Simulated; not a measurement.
# SeSmBi2O4, PBE: a self-consistent calculation at fixed positions

Program: an electronic-structure code (development build), plane waves with its own PAW datasets. The cell is a known structure type with other elements put in, then strained and with its atoms displaced. It was generated, and needn't be a real material.

## Input

Lengths are in Å, energies in eV and positions fractional. Keys for the starting density, mixing and convergence are left out.

```yaml
crystal:
  lattice:
    - [3.88803, 0.009124, -0.006573]
    - [0.009124, 3.895011, 0.032766]
    - [-0.015462, 0.077078, 9.028542]
  atoms:
    - { symbol: Se, position: [0.006637, 0.99267, 0.499781] }
    - { symbol: Sm, position: [0.001867, 0.000863, 0.000659] }
    - { symbol: Bi, position: [0.497699, 0.493626, 0.721501] }
    - { symbol: Bi, position: [0.523956, 0.506163, 0.272785] }
    - { symbol: O, position: [0.487563, 0.994112, 0.83627] }
    - { symbol: O, position: [0.013088, 0.496029, 0.843332] }
    - { symbol: O, position: [0.491501, 0.022365, 0.15297] }
    - { symbol: O, position: [0.994272, 0.49504, 0.164337] }
kpoints:
  mp_grid: { grid: [5, 5, 2], shift: [0.5, 0.5, 0.0] }
magnetization:
  spin_polarized: false
scf:
  occupations: { method: fermi_dirac }
  lower_state_search: "off"
hamiltonian:
  pseudopotentials: { kind: paw }
  xc: pbe
basis:
  ecutwfc: 420
```

## Result

- Free energy: -40775.3439 eV per cell, -5096.9180 eV per atom (its zero depends on the PAW datasets)
- Energy extrapolated to zero smearing: -40774.9773 eV per cell
- Valence electrons: 86
- k-points at the start of the run: 26
- Spin: not polarised

Electrons near each atom are the smooth valence density's integral over a sphere (radii in Å: Se 1.40, Sm 1.40, Bi 1.40, O 0.95). The spheres may overlap, only waves up to 11 Å⁻¹ are summed, and the values aren't ionic charges.

| Atom | Electrons |
|---|---|
| Se 1 | 14.82 |
| Sm 2 | 13.70 |
| Bi 3 | 12.74 |
| Bi 4 | 12.80 |
| O 5 | 5.68 |
| O 6 | 5.68 |
| O 7 | 5.69 |
| O 8 | 5.72 |

Long-wave Fourier components of the smooth valence density, as its integral over the cell times exp(-iG·r), in electrons:

| h k l | d, Å | Re | Im |
|---|---|---|---|
| 0 0 1 | 9.027 | 7.51 | -0.09 |
| 0 0 2 | 4.514 | -4.40 | -0.85 |
| 0 1 0 | 3.895 | 3.70 | -0.30 |
| 1 0 0 | 3.888 | 3.85 | -0.24 |
| 0 1 1 | 3.598 | 1.12 | -0.71 |
| 1 0 -1 | 3.575 | -1.14 | 0.15 |
| 1 0 1 | 3.566 | 2.99 | -0.70 |
| 0 1 -1 | 3.554 | 1.16 | -1.41 |
| 0 0 3 | 3.009 | -12.7 | -0.01 |
| 0 1 2 | 2.974 | 33.3 | 0.78 |
| 1 0 -2 | 2.951 | 33.3 | -2.15 |
| 1 0 2 | 2.941 | 33.6 | -0.30 |
| 0 1 -2 | 2.924 | 34.7 | 0.59 |
| 1 1 0 | 2.758 | 15.3 | -1.21 |

This state isn't known to be the ground state.
